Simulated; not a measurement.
# Si6Al4K6, PBE: a self-consistent calculation at fixed positions

Program: an electronic-structure code (development build), plane waves with its own PAW datasets. The cell is a known structure type with other elements put in, then strained and with its atoms displaced. It was generated, and needn't be a real material.

## Input

Lengths are in Å, energies in eV and positions fractional. Keys for the starting density, mixing and convergence are left out.

```yaml
crystal:
  lattice:
    - [10.090239, 0.012818, 0.072618]
    - [0.007318, 5.715421, 0.029534]
    - [-2.488111, 0.031566, 6.717506]
  atoms:
    - { symbol: Si, position: [0.537161, 0.23389, 0.184392] }
    - { symbol: Si, position: [0.47418, 0.748715, 0.820427] }
    - { symbol: Si, position: [0.167807, 0.250911, 0.733897] }
    - { symbol: Si, position: [0.824354, 0.75003, 0.271709] }
    - { symbol: Si, position: [0.754791, 0.260913, 0.8426] }
    - { symbol: Si, position: [0.268723, 0.753468, 0.14894] }
    - { symbol: Al, position: [0.664622, 0.009885, 0.025505] }
    - { symbol: Al, position: [0.342779, 0.491537, 0.988761] }
    - { symbol: Al, position: [0.346398, 0.986759, 0.977166] }
    - { symbol: Al, position: [0.654853, 0.515462, 0.026244] }
    - { symbol: K, position: [0.425103, 0.237453, 0.565853] }
    - { symbol: K, position: [0.583764, 0.741751, 0.427047] }
    - { symbol: K, position: [0.839388, 0.282489, 0.453058] }
    - { symbol: K, position: [0.142547, 0.736451, 0.507838] }
    - { symbol: K, position: [0.075516, 0.256002, 0.137544] }
    - { symbol: K, position: [0.928662, 0.758376, 0.85176] }
kpoints:
  mp_grid: { grid: [2, 3, 3], shift: [0.0, 0.5, 0.0] }
magnetization:
  spin_polarized: false
scf:
  occupations: { method: fermi_dirac }
  lower_state_search: "off"
hamiltonian:
  pseudopotentials: { kind: paw }
  xc: pbe
basis:
  ecutwfc: 420
```

## Result

- Free energy: -15187.1312 eV per cell, -949.1957 eV per atom (its zero depends on the PAW datasets)
- Energy extrapolated to zero smearing: -15186.9598 eV per cell
- Valence electrons: 90
- k-points at the start of the run: 10
- Spin: not polarised

Electrons near each atom are the smooth valence density's integral over a sphere (radii in Å: Si 1.40, Al 1.40, K 1.40). The spheres may overlap, only waves up to 11 Å⁻¹ are summed, and the values aren't ionic charges.

| Atom | Electrons |
|---|---|
| Si 1 | 3.50 |
| Si 2 | 3.48 |
| Si 3 | 3.16 |
| Si 4 | 3.28 |
| Si 5 | 3.28 |
| Si 6 | 3.54 |
| Al 7 | 2.47 |
| Al 8 | 2.47 |
| Al 9 | 2.57 |
| Al 10 | 2.47 |
| K 11 | 7.89 |
| K 12 | 7.92 |
| K 13 | 7.95 |
| K 14 | 7.91 |
| K 15 | 7.87 |
| K 16 | 7.86 |

Long-wave Fourier components of the smooth valence density, as its integral over the cell times exp(-iG·r), in electrons:

| h k l | d, Å | Re | Im |
|---|---|---|---|
| 1 0 0 | 9.487 | 0.30 | 1.20 |
| 0 0 1 | 6.735 | -5.27 | -2.04 |
| 1 0 -1 | 6.667 | 1.80 | -1.18 |
| 0 1 0 | 5.715 | -1.69 | 0.32 |
| 1 1 0 | 4.908 | -1.29 | -0.64 |
| 1 -1 0 | 4.883 | -1.51 | -1.30 |
| 1 0 1 | 4.777 | 6.84 | -0.68 |
| 2 0 0 | 4.744 | 5.44 | -0.76 |
| 2 0 -1 | 4.705 | 8.80 | -0.64 |
| 0 1 1 | 4.380 | -0.76 | 0.47 |
| 1 -1 -1 | 4.352 | -2.86 | 1.33 |
| 0 1 -1 | 4.336 | 4.21 | -1.26 |
| 1 1 -1 | 4.326 | 5.53 | 0.13 |
| 1 1 1 | 3.684 | -12.8 | -1.07 |

This state isn't known to be the ground state.
